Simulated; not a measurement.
# Fe2In4S8, a composed functional: a self-consistent calculation at fixed positions

Program: an electronic-structure code (development build), plane waves with its own PAW datasets. The cell is strained, with displaced atoms. It was generated, and needn't be a real material.

## Input

Lengths are in Å, energies in eV and positions fractional. Keys for the starting density, mixing and convergence are left out.

```yaml
crystal:
  lattice:
    - [-0.021146, 5.300473, 5.304144]
    - [5.257239, 0.028212, 5.254785]
    - [5.278186, 5.272061, 0.007265]
  atoms:
    - { symbol: Fe, position: [0.018076, 0.959272, 0.023654] }
    - { symbol: Fe, position: [0.228857, 0.24657, 0.251583] }
    - { symbol: In, position: [0.616101, 0.665314, 0.594994] }
    - { symbol: In, position: [0.126255, 0.603527, 0.646541] }
    - { symbol: In, position: [0.62295, 0.614658, 0.12093] }
    - { symbol: In, position: [0.621455, 0.095704, 0.660256] }
    - { symbol: S, position: [0.367368, 0.412946, 0.386925] }
    - { symbol: S, position: [0.392272, 0.856902, 0.873308] }
    - { symbol: S, position: [0.386624, 0.408076, 0.826306] }
    - { symbol: S, position: [0.867903, 0.401478, 0.872346] }
    - { symbol: S, position: [0.82545, 0.348433, 0.425922] }
    - { symbol: S, position: [0.892818, 0.853578, 0.859754] }
    - { symbol: S, position: [0.363692, 0.89616, 0.357689] }
    - { symbol: S, position: [0.854496, 0.887141, 0.371284] }
kpoints:
  mp_grid: { grid: [3, 3, 3], shift: [0.5, 0.5, 0.5] }
magnetization:
  spin_polarized: false
scf:
  occupations: { method: fermi_dirac }
  lower_state_search: "off"
hamiltonian:
  pseudopotentials: { kind: paw }
  xc: { exchange: pbe, correlation: lda }
basis:
  ecutwfc: 420
```

## Result

- Free energy: -38982.6011 eV per cell, -2784.4715 eV per atom (its zero depends on the PAW datasets)
- Energy extrapolated to zero smearing: -38982.3303 eV per cell
- Valence electrons: 132
- k-points at the start of the run: 14
- Spin: not polarised

Electrons near each atom are the smooth valence density's integral over a sphere (radii in Å: Fe 1.40, In 1.40, S 1.32). The spheres may overlap, only waves up to 11 Å⁻¹ are summed, and the values aren't ionic charges.

| Atom | Electrons |
|---|---|
| Fe 1 | 15.55 |
| Fe 2 | 15.38 |
| In 3 | 11.57 |
| In 4 | 11.72 |
| In 5 | 11.57 |
| In 6 | 11.60 |
| S 7 | 5.46 |
| S 8 | 5.53 |
| S 9 | 5.50 |
| S 10 | 5.43 |
| S 11 | 5.43 |
| S 12 | 5.47 |
| S 13 | 5.48 |
| S 14 | 5.52 |

Long-wave Fourier components of the smooth valence density, as its integral over the cell times exp(-iG·r), in electrons:

| h k l | d, Å | Re | Im |
|---|---|---|---|
| 1 0 0 | 6.130 | -1.67 | 0.12 |
| 1 1 1 | 6.097 | -4.68 | -4.07 |
| 0 0 1 | 6.086 | -1.85 | 2.41 |
| 0 1 0 | 6.054 | -0.71 | 8.13 |
| 0 1 1 | 5.278 | -1.40 | 0.91 |
| 1 1 0 | 5.276 | -1.55 | 0.04 |
| 1 0 1 | 5.272 | 1.56 | -4.79 |
| 2 1 1 | 3.749 | 25.0 | 3.01 |
| 1 0 -1 | 3.746 | 25.8 | 1.15 |
| 1 1 2 | 3.730 | 25.2 | -7.68 |
| 1 -1 0 | 3.730 | 24.0 | 1.85 |
| 1 2 1 | 3.716 | 25.3 | 11.8 |
| 0 1 -1 | 3.709 | 23.9 | 5.44 |
| 2 1 0 | 3.197 | 20.2 | 23.0 |

This state isn't known to be the ground state.
